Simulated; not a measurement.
# Cu4S6Sn2, RPBE: a self-consistent calculation at fixed positions

Program: an electronic-structure code (development build), plane waves with its own PAW datasets. The cell is a slab in vacuum. It was generated, and needn't be a real material.

## Input

Lengths are in Å, energies in eV and positions fractional. Keys for the starting density, mixing and convergence are left out.

```yaml
crystal:
  lattice:
    - [6.617538, 0.0, 0.0]
    - [2.074915, 6.233803, 0.0]
    - [0.0, 0.0, 21.25893922]
  atoms:
    - { symbol: Cu, position: [0.508718, 0.469532, 0.49630974] }
    - { symbol: Cu, position: [0.045816, 0.950378, 0.50777233] }
    - { symbol: Cu, position: [0.027034, 0.493887, 0.41228175] }
    - { symbol: Cu, position: [0.515751, 0.974792, 0.59333229] }
    - { symbol: S, position: [0.90577, 0.855129, 0.3998318] }
    - { symbol: S, position: [0.458843, 0.340956, 0.6001682] }
    - { symbol: S, position: [0.366357, 0.846033, 0.50410737] }
    - { symbol: S, position: [0.877406, 0.346291, 0.50172259] }
    - { symbol: S, position: [0.858154, 0.886987, 0.58629392] }
    - { symbol: S, position: [0.383093, 0.357105, 0.43272795] }
    - { symbol: Sn, position: [0.003995, 0.496478, 0.59015045] }
    - { symbol: Sn, position: [0.51086, 0.006173, 0.42271212] }
kpoints:
  mp_grid: { grid: [3, 3, 1], shift: [0.5, 0.0, 0.0] }
magnetization:
  spin_polarized: false
scf:
  occupations: { method: fermi_dirac, width: 0.02 }
  lower_state_search: "off"
hamiltonian:
  pseudopotentials: { kind: paw }
  xc: rpbe
efield:
  axis: 3
  dipole_correction: true
basis:
  ecutwfc: 420
```

## Result

- Free energy: -44019.3476 eV per cell, -3668.2790 eV per atom (its zero depends on the PAW datasets)
- Energy extrapolated to zero smearing: -44019.3463 eV per cell
- Valence electrons: 140
- k-points at the start of the run: 5
- Spin: not polarised

Electrons near each atom are the smooth valence density's integral over a sphere (radii in Å: Cu 1.40, S 1.32, Sn 1.40). The spheres may overlap, only waves up to 11 Å⁻¹ are summed, and the values aren't ionic charges.

| Atom | Electrons |
|---|---|
| Cu 1 | 19.20 |
| Cu 2 | 18.89 |
| Cu 3 | 18.43 |
| Cu 4 | 18.53 |
| S 5 | 5.24 |
| S 6 | 5.17 |
| S 7 | 5.66 |
| S 8 | 5.39 |
| S 9 | 5.47 |
| S 10 | 6.04 |
| Sn 11 | 12.15 |
| Sn 12 | 12.40 |

Long-wave Fourier components of the smooth valence density, as its integral over the cell times exp(-iG·r), in electrons:

| h k l | d, Å | Re | Im |
|---|---|---|---|
| 0 0 1 | 21.259 | -125 | 2.86 |
| 0 0 2 | 10.630 | 86.5 | -3.74 |
| 0 0 3 | 7.086 | -39.0 | 1.90 |
| 1 0 0 | 6.279 | -1.81 | -2.91 |
| 0 1 0 | 6.234 | 0.27 | 2.51 |
| 1 0 1 | 6.022 | -0.67 | -4.53 |
| 1 0 -1 | 6.022 | 4.52 | 11.3 |
| 0 1 1 | 5.982 | -0.87 | 5.89 |
| 0 1 -1 | 5.982 | 0.70 | -10.2 |
| 1 0 2 | 5.406 | 2.37 | 7.40 |
| 1 0 -2 | 5.406 | -6.73 | -16.3 |
| 0 1 2 | 5.377 | 1.75 | -12.8 |
| 0 1 -2 | 5.377 | -2.47 | 15.4 |
| 1 1 0 | 5.348 | -19.3 | 14.9 |

This state isn't known to be the ground state.
